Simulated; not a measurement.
# CsMg2F6K, a composed functional: a self-consistent calculation at fixed positions

Program: an electronic-structure code (development build), plane waves with its own PAW datasets. The cell is a stack of two films. It was generated, and needn't be a real material.

## Input

Lengths are in Å, energies in eV and positions fractional. Keys for the starting density, mixing and convergence are left out.

```yaml
crystal:
  lattice:
    - [4.144201, -0.057339, 0.060954]
    - [-0.057339, 4.012976, -0.054342]
    - [0.137965, -0.122998, 9.093547]
  atoms:
    - { symbol: Cs, position: [0.089893, 0.177195, 0.344766] }
    - { symbol: Mg, position: [0.592639, 0.672237, 0.119656] }
    - { symbol: F, position: [0.597575, 0.179595, 0.117192] }
    - { symbol: F, position: [0.579972, 0.655152, 0.343454] }
    - { symbol: F, position: [0.102121, 0.681483, 0.117566] }
    - { symbol: K, position: [0.645551, 0.616562, 0.621627] }
    - { symbol: Mg, position: [0.120773, 0.104114, 0.837316] }
    - { symbol: F, position: [0.113745, 0.635908, 0.848341] }
    - { symbol: F, position: [0.637668, 0.138118, 0.85075] }
    - { symbol: F, position: [0.150169, 0.132482, 0.62778] }
kpoints:
  mp_grid: { grid: [4, 5, 2], shift: [0.0, 0.0, 0.0] }
magnetization:
  spin_polarized: false
scf:
  occupations: { method: fermi_dirac, width: 0.0966 }
  lower_state_search: "off"
hamiltonian:
  pseudopotentials: { kind: paw }
  xc: { exchange: r2scan, correlation: pbe }
basis:
  ecutwfc: 500
```

## Result

- Free energy: -15954.8614 eV per cell, -1595.4861 eV per atom (its zero depends on the PAW datasets)
- Energy extrapolated to zero smearing: -15954.8614 eV per cell
- Valence electrons: 80
- k-points at the start of the run: 22
- Spin: not polarised

Electrons near each atom are the smooth valence density's integral over a sphere (radii in Å: Cs 1.40, Mg 1.40, F 0.96, K 1.40). The spheres may overlap, only waves up to 11 Å⁻¹ are summed, and the values aren't ionic charges.

| Atom | Electrons |
|---|---|
| Cs 1 | 6.77 |
| Mg 2 | 9.35 |
| F 3 | 6.79 |
| F 4 | 6.78 |
| F 5 | 6.78 |
| K 6 | 7.84 |
| Mg 7 | 9.61 |
| F 8 | 6.79 |
| F 9 | 6.77 |
| F 10 | 6.79 |

Long-wave Fourier components of the smooth valence density, as its integral over the cell times exp(-iG·r), in electrons:

| h k l | d, Å | Re | Im |
|---|---|---|---|
| 0 0 1 | 9.088 | 11.1 | 1.92 |
| 0 0 2 | 4.544 | -10.6 | -3.60 |
| 1 0 0 | 4.142 | -1.83 | -0.24 |
| 0 1 0 | 4.011 | 0.69 | 2.58 |
| 1 0 1 | 3.811 | 7.11 | 11.6 |
| 1 0 -1 | 3.728 | -8.06 | -10.9 |
| 0 1 -1 | 3.706 | -8.35 | -6.65 |
| 0 1 1 | 3.634 | 11.9 | 10.7 |
| 1 0 2 | 3.107 | 3.67 | 11.3 |
| 0 1 -2 | 3.047 | -9.94 | -4.85 |
| 0 0 3 | 3.029 | -13.0 | -4.83 |
| 1 0 -2 | 3.017 | -8.30 | -6.44 |
| 0 1 2 | 2.968 | 5.29 | 8.18 |
| 1 -1 0 | 2.922 | 10.1 | -1.04 |

This state isn't known to be the ground state.
